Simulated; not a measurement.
# HoF3, a composed functional: a self-consistent calculation at fixed positions

Program: an electronic-structure code (development build), plane waves with its own PAW datasets. The cell is a known structure type with other elements put in, at an estimated volume. It was generated, and needn't be a real material.

## Input

Lengths are in Å, energies in eV and positions fractional. Keys for the starting density, mixing and convergence are left out.

```yaml
crystal:
  lattice:
    - [0.0, 2.791678, 2.791678]
    - [2.791678, 0.0, 2.791678]
    - [2.791678, 2.791678, 0.0]
  atoms:
    - { symbol: Ho, position: [0.0, 0.0, 0.0], spin: 4.0 }
    - { symbol: F, position: [0.5, 0.5, 0.5] }
    - { symbol: F, position: [0.25, 0.25, 0.25] }
    - { symbol: F, position: [0.75, 0.75, 0.75] }
kpoints:
  mp_grid: { grid: [6, 6, 6], shift: [0, 0, 0] }
magnetization:
  spin_polarized: true
scf:
  occupations: { method: fermi_dirac }
hamiltonian:
  pseudopotentials: { kind: paw }
  xc: { exchange: pbe, correlation: pbe, exx: { coeff: 0.1 } }
basis:
  ecutwfc: 420
```

## Result

- Free energy: -13750.1852 eV per cell, -3437.5463 eV per atom (its zero depends on the PAW datasets)
- Energy extrapolated to zero smearing: -13750.1852 eV per cell
- Valence electrons: 42
- k-points at the start of the run: 16
- Spin: collinear
- Total spin moment of the cell: about 4.0 μB

Electrons near each atom are the smooth valence density's integral over a sphere (radii in Å: Ho 1.40, F 0.96). The spheres may overlap, only waves up to 11 Å⁻¹ are summed, and the values aren't ionic charges. The spin moments are the program's own, from other spheres that don't overlap.

| Atom | Electrons | Spin moment, μB |
|---|---|---|
| Ho 1 | 18.48 | 3.95 |
| F 2 | 6.74 | 0.01 |
| F 3 | 6.77 | 0.01 |
| F 4 | 6.77 | 0.01 |

Long-wave Fourier components of the smooth valence density, as the integral over the cell of the density times exp(-iG·r), in electrons:

| h k l | d, Å | Re | Im |
|---|---|---|---|
| 0 1 0 | 3.224 | 8.20 | 0.00 |
| 1 0 0 | 3.224 | 8.20 | 0.00 |
| 0 0 1 | 3.224 | 8.20 | 0.00 |
| 1 1 1 | 3.224 | 8.20 | 0.00 |
| 0 1 1 | 2.792 | 7.45 | 0.00 |
| 1 0 1 | 2.792 | 7.45 | 0.00 |
| 1 1 0 | 2.792 | 7.45 | 0.00 |
| 0 1 -1 | 1.974 | 21.0 | 0.00 |
| 1 0 -1 | 1.974 | 21.0 | 0.00 |
| 1 1 2 | 1.974 | 21.0 | 0.00 |
| 1 2 1 | 1.974 | 21.0 | 0.00 |
| 1 -1 0 | 1.974 | 21.0 | 0.00 |
| 2 1 1 | 1.974 | 21.0 | 0.00 |
| 0 2 1 | 1.683 | 4.10 | 0.00 |

This state isn't known to be the ground state. A hybrid can settle in a wrong state on a partly filled d or f shell, so these values are doubtful.
